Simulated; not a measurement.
# Si4Dy2Ir4, r2SCAN: a self-consistent calculation at fixed positions

Program: an electronic-structure code (development build), plane waves with its own PAW datasets. The cell matches entry 1541047 of the Crystallography Open Database, at 0.962 times its volume per atom.

## Input

Lengths are in Å, energies in eV and positions fractional. Keys for the starting density, mixing and convergence are left out.

```yaml
crystal:
  lattice:
    - [0.0, 0.0, 9.7810761]
    - [-3.99358563, 3.99358563, 0.0]
    - [1.99679281, 1.99679281, -4.89053805]
  atoms:
    - { symbol: Si, position: [0.375, 0.0, 0.0] }
    - { symbol: Si, position: [0.875, 0.5, 0.0] }
    - { symbol: Si, position: [0.125, 0.5, 0.0] }
    - { symbol: Si, position: [0.625, 0.0, 0.0] }
    - { symbol: Dy, position: [0.0, 0.0, 0.0] }
    - { symbol: Dy, position: [0.5, 0.5, 0.0] }
    - { symbol: Ir, position: [0.0, 0.75, 0.5] }
    - { symbol: Ir, position: [0.5, 0.25, 0.5] }
    - { symbol: Ir, position: [0.0, 0.25, 0.5] }
    - { symbol: Ir, position: [0.5, 0.75, 0.5] }
kpoints:
  mp_grid: { grid: [4, 3, 6], shift: [0.0, 0.5, 0.0] }
magnetization:
  spin_polarized: true
scf:
  occupations: { method: methfessel_paxton, width: 0.0375 }
hamiltonian:
  pseudopotentials: { kind: paw }
  xc: r2scan
basis:
  ecutwfc: 500
```

## Result

- Free energy: -71598.8194 eV per cell, -7159.8819 eV per atom (its zero depends on the PAW datasets)
- Energy extrapolated to zero smearing: -71598.8193 eV per cell
- Valence electrons: 124
- k-points at the start of the run: 38 (the crystal's symmetry wasn't imposed)
- Spin: collinear
- Total spin moment of the cell: about 9.5 μB

Electrons near each atom are the smooth valence density's integral over a sphere (radii in Å: Si 1.40, Dy 1.40, Ir 1.40). The spheres may overlap, only waves up to 11 Å⁻¹ are summed, and the values aren't ionic charges. The spin moments are the program's own, from other spheres that don't overlap.

| Atom | Electrons | Spin moment, μB |
|---|---|---|
| Si 1 | 4.33 | -0.01 |
| Si 2 | 4.33 | -0.01 |
| Si 3 | 4.33 | -0.01 |
| Si 4 | 4.33 | -0.01 |
| Dy 5 | 17.84 | 4.78 |
| Dy 6 | 17.84 | 4.78 |
| Ir 7 | 16.51 | -0.01 |
| Ir 8 | 16.51 | -0.01 |
| Ir 9 | 16.51 | -0.01 |
| Ir 10 | 16.51 | -0.01 |

Long-wave Fourier components of the smooth valence density, as its integral over the cell times exp(-iG·r), in electrons:

| h k l | d, Å | Re | Im |
|---|---|---|---|
| 2 0 -1 | 4.891 | -22.5 | 0.00 |
| 1 1 0 | 3.697 | 23.8 | 0.00 |
| 1 1 -1 | 3.697 | 23.8 | 0.00 |
| 1 -1 0 | 3.697 | 23.8 | 0.00 |
| 1 -1 -1 | 3.697 | 23.8 | 0.00 |
| 0 2 0 | 2.824 | -10.1 | 0.00 |
| 0 0 1 | 2.824 | -10.1 | 0.00 |
| 3 1 -2 | 2.526 | 23.5 | 0.00 |
| 3 1 -1 | 2.526 | 23.5 | 0.00 |
| 3 -1 -2 | 2.526 | 23.5 | 0.00 |
| 3 -1 -1 | 2.526 | 23.5 | 0.00 |
| 2 2 -1 | 2.446 | 52.6 | 0.00 |
| 2 -2 -1 | 2.446 | 52.6 | 0.00 |
| 2 0 0 | 2.446 | 52.6 | 0.00 |

This state isn't known to be the ground state. An open f shell has many self-consistent states, and a run often ends in a higher one.
